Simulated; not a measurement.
# ScF6Rb2Cs, r2SCAN: a self-consistent calculation at fixed positions

Program: an electronic-structure code (development build), plane waves with its own PAW datasets. The cell is a known structure type with other elements put in, at an estimated volume. It was generated, and needn't be a real material.

## Input

Lengths are in Å, energies in eV and positions fractional. Keys for the starting density, mixing and convergence are left out.

```yaml
crystal:
  lattice:
    - [0.0, 4.55082, 4.55082]
    - [4.55082, 0.0, 4.55082]
    - [4.55082, 4.55082, 0.0]
  atoms:
    - { symbol: Sc, position: [0.0, 0.0, 0.0] }
    - { symbol: F, position: [0.78, 0.22, 0.22] }
    - { symbol: F, position: [0.22, 0.78, 0.22] }
    - { symbol: F, position: [0.22, 0.78, 0.78] }
    - { symbol: F, position: [0.78, 0.22, 0.78] }
    - { symbol: F, position: [0.22, 0.22, 0.78] }
    - { symbol: F, position: [0.78, 0.78, 0.22] }
    - { symbol: Rb, position: [0.25, 0.25, 0.25] }
    - { symbol: Rb, position: [0.75, 0.75, 0.75] }
    - { symbol: Cs, position: [0.5, 0.5, 0.5] }
kpoints:
  mp_grid: { grid: [4, 4, 4], shift: [0.0, 0.0, 0.0] }
magnetization:
  spin_polarized: false
scf:
  occupations: { method: gaussian, width: 0.077 }
  lower_state_search: "off"
hamiltonian:
  pseudopotentials: { kind: paw }
  xc: r2scan
basis:
  ecutwfc: 500
```

## Result

- Free energy: -19257.6935 eV per cell, -1925.7694 eV per atom (its zero depends on the PAW datasets)
- Energy extrapolated to zero smearing: -19257.6935 eV per cell
- Valence electrons: 80
- k-points at the start of the run: 8
- Spin: not polarised

Electrons near each atom are the smooth valence density's integral over a sphere (radii in Å: Sc 1.40, F 0.96, Rb 1.40, Cs 1.40). The spheres may overlap, only waves up to 11 Å⁻¹ are summed, and the values aren't ionic charges.

| Atom | Electrons |
|---|---|
| Sc 1 | 10.29 |
| F 2 | 6.76 |
| F 3 | 6.76 |
| F 4 | 6.76 |
| F 5 | 6.76 |
| F 6 | 6.76 |
| F 7 | 6.76 |
| Rb 8 | 7.44 |
| Rb 9 | 7.44 |
| Cs 10 | 6.86 |

Long-wave Fourier components of the smooth valence density, as its integral over the cell times exp(-iG·r), in electrons:

| h k l | d, Å | Re | Im |
|---|---|---|---|
| 0 0 1 | 5.255 | 9.93 | 0.00 |
| 0 1 0 | 5.255 | 9.93 | 0.00 |
| 1 0 0 | 5.255 | 9.93 | 0.00 |
| 1 1 1 | 5.255 | 9.93 | 0.00 |
| 0 1 1 | 4.551 | 15.2 | 0.00 |
| 1 0 1 | 4.551 | 15.2 | 0.00 |
| 1 1 0 | 4.551 | 15.2 | 0.00 |
| 1 1 2 | 3.218 | 9.23 | 0.00 |
| 1 2 1 | 3.218 | 9.23 | 0.00 |
| 1 -1 0 | 3.218 | 9.23 | 0.00 |
| 2 1 1 | 3.218 | 9.23 | 0.00 |
| 0 1 -1 | 3.218 | 9.23 | 0.00 |
| 1 0 -1 | 3.218 | 9.23 | 0.00 |
| 0 1 2 | 2.744 | 1.61 | 0.00 |

This state isn't known to be the ground state.
